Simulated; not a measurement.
# Cl3, LDA: a self-consistent calculation at fixed positions

Program: an electronic-structure code (development build), plane waves with its own PAW datasets. The cell is a known structure type with other elements put in, then strained and with its atoms displaced. It was generated, and needn't be a real material.

## Input

Lengths are in Å, energies in eV and positions fractional. Keys for the starting density, mixing and convergence are left out.

```yaml
crystal:
  lattice:
    - [3.915148, 0.053172, -0.031402]
    - [-1.911526, 3.283883, 0.090541]
    - [-0.081912, -2.066036, 6.051562]
  atoms:
    - { symbol: Cl, position: [0.968041, 0.921233, 0.991771] }
    - { symbol: Cl, position: [0.229718, 0.488799, 0.743257] }
    - { symbol: Cl, position: [0.776685, 0.474455, 0.242595] }
kpoints:
  mp_grid: { grid: [5, 6, 3], shift: [0.5, 0.5, 0.5] }
magnetization:
  spin_polarized: false
scf:
  occupations: { method: fermi_dirac, width: 0.0173 }
  lower_state_search: "off"
hamiltonian:
  pseudopotentials: { kind: paw }
  xc: lda
basis:
  ecutwfc: 420
```

## Result

- Free energy: -3130.0257 eV per cell, -1043.3419 eV per atom (its zero depends on the PAW datasets)
- Energy extrapolated to zero smearing: -3130.0232 eV per cell
- Valence electrons: 21
- k-points at the start of the run: 45
- Spin: not polarised

Electrons near each atom are the smooth valence density's integral over a sphere (radii in Å: Cl 1.28). The spheres may overlap, only waves up to 11 Å⁻¹ are summed, and the values aren't ionic charges.

| Atom | Electrons |
|---|---|
| Cl 1 | 5.87 |
| Cl 2 | 5.93 |
| Cl 3 | 5.92 |

Long-wave Fourier components of the smooth valence density, as its integral over the cell times exp(-iG·r), in electrons:

| h k l | d, Å | Re | Im |
|---|---|---|---|
| 0 0 1 | 6.096 | 5.78 | 0.31 |
| 1 0 0 | 3.358 | 4.90 | 0.69 |
| 1 -1 0 | 3.296 | 2.14 | -0.86 |
| 0 1 -1 | 3.228 | 3.63 | 1.56 |
| 1 0 -1 | 3.186 | -3.68 | 1.00 |
| 0 1 0 | 3.157 | -4.09 | 0.86 |
| 1 -1 1 | 3.089 | -3.56 | -0.22 |
| 0 0 2 | 3.048 | -3.52 | -0.28 |
| 1 0 1 | 2.745 | 8.49 | 0.85 |
| 1 -1 -1 | 2.740 | 8.48 | -2.02 |
| 0 1 -2 | 2.623 | 8.07 | 1.20 |
| 0 1 1 | 2.511 | 1.84 | 1.20 |
| 1 0 -2 | 2.484 | 1.63 | 0.33 |
| 1 -1 2 | 2.416 | 3.07 | -0.45 |

This state isn't known to be the ground state.
